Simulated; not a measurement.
# Si2Co2Ce, a composed functional: a self-consistent calculation at fixed positions

Program: an electronic-structure code (development build), plane waves with its own PAW datasets. The cell is a known structure type with other elements put in, then strained and with its atoms displaced. It was generated, and needn't be a real material.

## Input

Lengths are in Å, energies in eV and positions fractional. Keys for the starting density, mixing and convergence are left out.

```yaml
crystal:
  lattice:
    - [0.028571, 3.910565, -0.094852]
    - [4.038255, 0.028571, 0.05717]
    - [1.965546, 2.082168, -4.783221]
  atoms:
    - { symbol: Si, position: [0.389917, 0.380159, 0.242401] }
    - { symbol: Si, position: [0.603203, 0.624271, 0.786659] }
    - { symbol: Co, position: [0.749672, 0.248371, 0.567563] }
    - { symbol: Co, position: [0.251105, 0.739458, 0.484673] }
    - { symbol: Ce, position: [0.982344, 0.993386, 0.987277] }
kpoints:
  mp_grid: { grid: [5, 5, 4], shift: [0.0, 0.0, 0.5] }
magnetization:
  spin_polarized: false
scf:
  occupations: { method: gaussian, width: 0.263 }
  lower_state_search: "off"
hamiltonian:
  pseudopotentials: { kind: paw }
  xc: { exchange: { rpbe: 0.85, pbe: 0.15 }, correlation: pbesol }
basis:
  ecutwfc: 420
```

## Result

- Free energy: -18148.9547 eV per cell, -3629.7909 eV per atom (its zero depends on the PAW datasets)
- Energy extrapolated to zero smearing: -18148.8564 eV per cell
- Valence electrons: 54
- k-points at the start of the run: 50
- Spin: not polarised

Electrons near each atom are the smooth valence density's integral over a sphere (radii in Å: Si 1.40, Co 1.39, Ce 1.40). The spheres may overlap, only waves up to 11 Å⁻¹ are summed, and the values aren't ionic charges.

| Atom | Electrons |
|---|---|
| Si 1 | 3.89 |
| Si 2 | 4.05 |
| Co 3 | 17.02 |
| Co 4 | 16.94 |
| Ce 5 | 9.51 |

Long-wave Fourier components of the smooth valence density, as its integral over the cell times exp(-iG·r), in electrons:

| h k l | d, Å | Re | Im |
|---|---|---|---|
| 0 0 1 | 4.759 | -19.9 | 5.32 |
| 0 1 0 | 3.756 | 2.91 | 0.29 |
| 0 1 1 | 3.678 | 11.2 | 0.06 |
| 1 0 1 | 3.677 | -3.45 | 2.54 |
| 1 0 0 | 3.555 | 3.14 | 0.62 |
| 1 1 1 | 2.829 | -17.5 | 3.80 |
| 1 -1 0 | 2.786 | -18.6 | 1.34 |
| 0 1 -1 | 2.530 | -1.34 | -1.14 |
| 1 0 2 | 2.523 | 14.4 | -2.94 |
| 1 -1 1 | 2.463 | 24.4 | -4.03 |
| 0 1 2 | 2.460 | -7.89 | 3.88 |
| 1 1 2 | 2.448 | 21.2 | -4.65 |
| 1 1 0 | 2.416 | 25.1 | 1.21 |
| 1 0 -1 | 2.407 | 8.96 | 1.08 |

This state isn't known to be the ground state.
